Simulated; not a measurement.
# VIn4Ti2, PBE: a self-consistent calculation at fixed positions

Program: an electronic-structure code (development build), plane waves with its own PAW datasets. The cell is a known structure type with other elements put in, at an estimated volume. It was generated, and needn't be a real material.

## Input

Lengths are in Å, energies in eV and positions fractional. Keys for the starting density, mixing and convergence are left out.

```yaml
crystal:
  lattice:
    - [-3.515568, 3.515568, 2.872374]
    - [3.515568, -3.515568, 2.872374]
    - [3.515568, 3.515568, -2.872374]
  atoms:
    - { symbol: V, position: [0.0, 0.0, 0.0] }
    - { symbol: In, position: [0.303, 0.303, 0.606] }
    - { symbol: In, position: [0.303, 0.697, 0.0] }
    - { symbol: In, position: [0.697, 0.697, 0.394] }
    - { symbol: In, position: [0.697, 0.303, 0.0] }
    - { symbol: Ti, position: [0.75, 0.25, 0.5] }
    - { symbol: Ti, position: [0.25, 0.75, 0.5] }
kpoints:
  mp_grid: { grid: [4, 4, 4], shift: [0.5, 0.5, 0.5] }
magnetization:
  spin_polarized: false
scf:
  occupations: { method: fermi_dirac }
  lower_state_search: "off"
hamiltonian:
  pseudopotentials: { kind: paw }
  xc: pbe
basis:
  ecutwfc: 420
```

## Result

- Free energy: -30301.9173 eV per cell, -4328.8453 eV per atom (its zero depends on the PAW datasets)
- Energy extrapolated to zero smearing: -30301.8073 eV per cell
- Valence electrons: 89
- k-points at the start of the run: 11
- Spin: not polarised

Electrons near each atom are the smooth valence density's integral over a sphere (radii in Å: V 1.40, In 1.40, Ti 1.40). The spheres may overlap, only waves up to 11 Å⁻¹ are summed, and the values aren't ionic charges.

| Atom | Electrons |
|---|---|
| V 1 | 11.62 |
| In 2 | 11.68 |
| In 3 | 11.68 |
| In 4 | 11.68 |
| In 5 | 11.68 |
| Ti 6 | 10.84 |
| Ti 7 | 10.84 |

Long-wave Fourier components of the smooth valence density, as its integral over the cell times exp(-iG·r), in electrons:

| h k l | d, Å | Re | Im |
|---|---|---|---|
| 0 0 1 | 4.972 | -4.35 | 0.00 |
| 1 -1 0 | 4.972 | -4.35 | 0.00 |
| 0 1 0 | 4.449 | -2.53 | 0.00 |
| 0 1 -1 | 4.449 | -2.53 | 0.00 |
| 1 0 0 | 4.449 | -2.53 | 0.00 |
| 1 0 -1 | 4.449 | -2.53 | 0.00 |
| 1 -1 1 | 3.516 | -1.44 | 0.00 |
| 1 -1 -1 | 3.516 | -1.44 | 0.00 |
| 1 1 -1 | 2.872 | 23.3 | 0.00 |
| 0 1 1 | 2.758 | 14.9 | 0.00 |
| 0 1 -2 | 2.758 | 14.9 | 0.00 |
| 1 0 1 | 2.758 | 14.9 | 0.00 |
| 1 0 -2 | 2.758 | 14.9 | 0.00 |
| 1 -2 0 | 2.758 | 14.9 | 0.00 |

This state isn't known to be the ground state.
